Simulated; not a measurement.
# Cs4O4Au4, a composed functional: a self-consistent calculation at fixed positions

Program: an electronic-structure code (development build), plane waves with its own PAW datasets. The cell is strained, with displaced atoms. It was generated, and needn't be a real material.

## Input

Lengths are in Å, energies in eV and positions fractional. Keys for the starting density, mixing and convergence are left out.

```yaml
crystal:
  lattice:
    - [0.025876, -0.023876, 5.983077]
    - [5.134951, -5.12055, 3.032502]
    - [5.134872, 5.146347, -2.989893]
  atoms:
    - { symbol: Cs, position: [0.734699, 0.193437, 0.184891] }
    - { symbol: Cs, position: [0.053637, 0.198585, 0.814072] }
    - { symbol: Cs, position: [0.750265, 0.811795, 0.82046] }
    - { symbol: Cs, position: [0.440194, 0.808116, 0.180333] }
    - { symbol: O, position: [0.24096, 0.189055, 0.179429] }
    - { symbol: O, position: [0.557989, 0.196916, 0.820173] }
    - { symbol: O, position: [0.249473, 0.820099, 0.819584] }
    - { symbol: O, position: [0.952299, 0.809443, 0.185842] }
    - { symbol: Au, position: [0.384914, 0.210383, 0.494889] }
    - { symbol: Au, position: [0.382922, 0.499159, 0.795905] }
    - { symbol: Au, position: [0.090823, 0.798342, 0.485439] }
    - { symbol: Au, position: [0.103417, 0.501245, 0.212304] }
kpoints:
  mp_grid: { grid: [4, 3, 3], shift: [0.0, 0.0, 0.5] }
magnetization:
  spin_polarized: false
scf:
  occupations: { method: cold, width: 0.0528 }
  lower_state_search: "off"
hamiltonian:
  pseudopotentials: { kind: paw }
  xc: { exchange: r2scan, correlation: pbesol }
basis:
  ecutwfc: 500
```

## Result

- Free energy: -77770.7674 eV per cell, -6480.8973 eV per atom (its zero depends on the PAW datasets)
- Energy extrapolated to zero smearing: -77770.7674 eV per cell
- Valence electrons: 136
- k-points at the start of the run: 19
- Spin: not polarised

Electrons near each atom are the smooth valence density's integral over a sphere (radii in Å: Cs 1.40, O 0.95, Au 1.40). The spheres may overlap, only waves up to 11 Å⁻¹ are summed, and the values aren't ionic charges.

| Atom | Electrons |
|---|---|
| Cs 1 | 6.74 |
| Cs 2 | 6.74 |
| Cs 3 | 6.74 |
| Cs 4 | 6.74 |
| O 5 | 5.54 |
| O 6 | 5.54 |
| O 7 | 5.52 |
| O 8 | 5.57 |
| Au 9 | 17.66 |
| Au 10 | 17.70 |
| Au 11 | 17.69 |
| Au 12 | 17.72 |

Long-wave Fourier components of the smooth valence density, as the integral over the cell of the density times exp(-iG·r), in electrons:

| h k l | d, Å | Re | Im |
|---|---|---|---|
| 0 0 1 | 7.271 | -3.91 | -2.41 |
| 0 1 0 | 7.234 | -6.31 | -0.61 |
| 1 1 0 | 5.189 | -1.36 | 39.2 |
| 1 1 -1 | 5.184 | 0.49 | -36.0 |
| 1 0 -1 | 5.151 | -1.57 | 37.5 |
| 1 0 0 | 5.149 | 2.30 | -39.4 |
| 0 1 1 | 5.135 | -8.57 | -0.05 |
| 0 1 -1 | 5.121 | -11.6 | 0.63 |
| 1 2 0 | 3.657 | 0.67 | 9.27 |
| 1 1 1 | 3.654 | 1.89 | 8.86 |
| 1 2 -1 | 3.653 | -2.37 | -12.0 |
| 1 1 -2 | 3.649 | 3.37 | -11.9 |
| 1 0 -2 | 3.639 | -3.01 | 9.50 |
| 1 0 1 | 3.637 | -2.28 | -11.0 |

This state isn't known to be the ground state.
